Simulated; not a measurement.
# SnH6K2O6, r2SCAN: a self-consistent calculation at fixed positions

Program: an electronic-structure code (development build), plane waves with its own PAW datasets. The cell is a known structure type with other elements put in, at an estimated volume, with no exact symmetry. It was generated, and needn't be a real material.

## Input

Lengths are in Å, energies in eV and positions fractional. Keys for the starting density, mixing and convergence are left out.

```yaml
crystal:
  lattice:
    - [3.22475469, 1.90140295, 4.19297836]
    - [-3.18568339, 1.92143553, 4.15420304]
    - [0.03688461, -3.69754307, 4.11819252]
  atoms:
    - { symbol: Sn, position: [0.999447, 0.002023, 0.012017] }
    - { symbol: H, position: [0.23658, 0.354967, 0.800892] }
    - { symbol: H, position: [0.809702, 0.242722, 0.351778] }
    - { symbol: H, position: [0.358707, 0.798663, 0.236435] }
    - { symbol: H, position: [0.763685, 0.647514, 0.194064] }
    - { symbol: H, position: [0.202743, 0.767847, 0.630407] }
    - { symbol: H, position: [0.643268, 0.203142, 0.762565] }
    - { symbol: K, position: [0.280768, 0.30189, 0.284322] }
    - { symbol: K, position: [0.702724, 0.717432, 0.718482] }
    - { symbol: O, position: [0.29596, 0.1753, 0.787068] }
    - { symbol: O, position: [0.795984, 0.290264, 0.172466] }
    - { symbol: O, position: [0.171321, 0.804433, 0.28962] }
    - { symbol: O, position: [0.68882, 0.826022, 0.209452] }
    - { symbol: O, position: [0.208025, 0.701767, 0.816493] }
    - { symbol: O, position: [0.819117, 0.207998, 0.689151] }
kpoints:
  mp_grid: { grid: [4, 4, 4], shift: [0.5, 0.0, 0.0] }
magnetization:
  spin_polarized: false
scf:
  occupations: { method: gaussian, width: 0.0103 }
  lower_state_search: "off"
hamiltonian:
  pseudopotentials: { kind: paw }
  xc: r2scan
basis:
  ecutwfc: 500
```

## Result

- Free energy: -12636.3495 eV per cell, -842.4233 eV per atom (its zero depends on the PAW datasets)
- Energy extrapolated to zero smearing: -12636.3495 eV per cell
- Valence electrons: 74
- k-points at the start of the run: 32
- Spin: not polarised

Electrons near each atom are the smooth valence density's integral over a sphere (radii in Å: Sn 1.40, H 0.66, K 1.40, O 0.95). The spheres may overlap, only waves up to 11 Å⁻¹ are summed, and the values aren't ionic charges.

| Atom | Electrons |
|---|---|
| Sn 1 | 12.99 |
| H 2 | 1.08 |
| H 3 | 1.07 |
| H 4 | 1.01 |
| H 5 | 1.09 |
| H 6 | 1.02 |
| H 7 | 1.14 |
| K 8 | 7.87 |
| K 9 | 7.88 |
| O 10 | 5.92 |
| O 11 | 5.97 |
| O 12 | 5.95 |
| O 13 | 5.90 |
| O 14 | 5.88 |
| O 15 | 5.90 |

Long-wave Fourier components of the smooth valence density, as its integral over the cell times exp(-iG·r), in electrons:

| h k l | d, Å | Re | Im |
|---|---|---|---|
| 1 0 0 | 5.109 | 11.6 | -0.19 |
| 0 1 0 | 5.092 | 12.3 | -0.16 |
| 0 0 1 | 5.076 | 11.8 | -0.78 |
| 1 1 0 | 4.210 | 8.71 | -0.53 |
| 1 0 1 | 4.159 | 8.17 | -1.45 |
| 1 1 1 | 4.154 | 11.4 | -1.17 |
| 0 1 1 | 4.103 | 8.02 | -0.41 |
| 0 1 -1 | 3.239 | 8.44 | 0.99 |
| 1 0 -1 | 3.220 | 8.20 | 1.14 |
| 1 -1 0 | 3.205 | 8.17 | 1.57 |
| 1 1 -1 | 2.747 | 5.45 | 0.56 |
| 2 1 1 | 2.741 | 4.33 | -1.71 |
| 1 -1 1 | 2.723 | 6.41 | -0.60 |
| 1 2 1 | 2.720 | 3.82 | -1.93 |

This state isn't known to be the ground state.
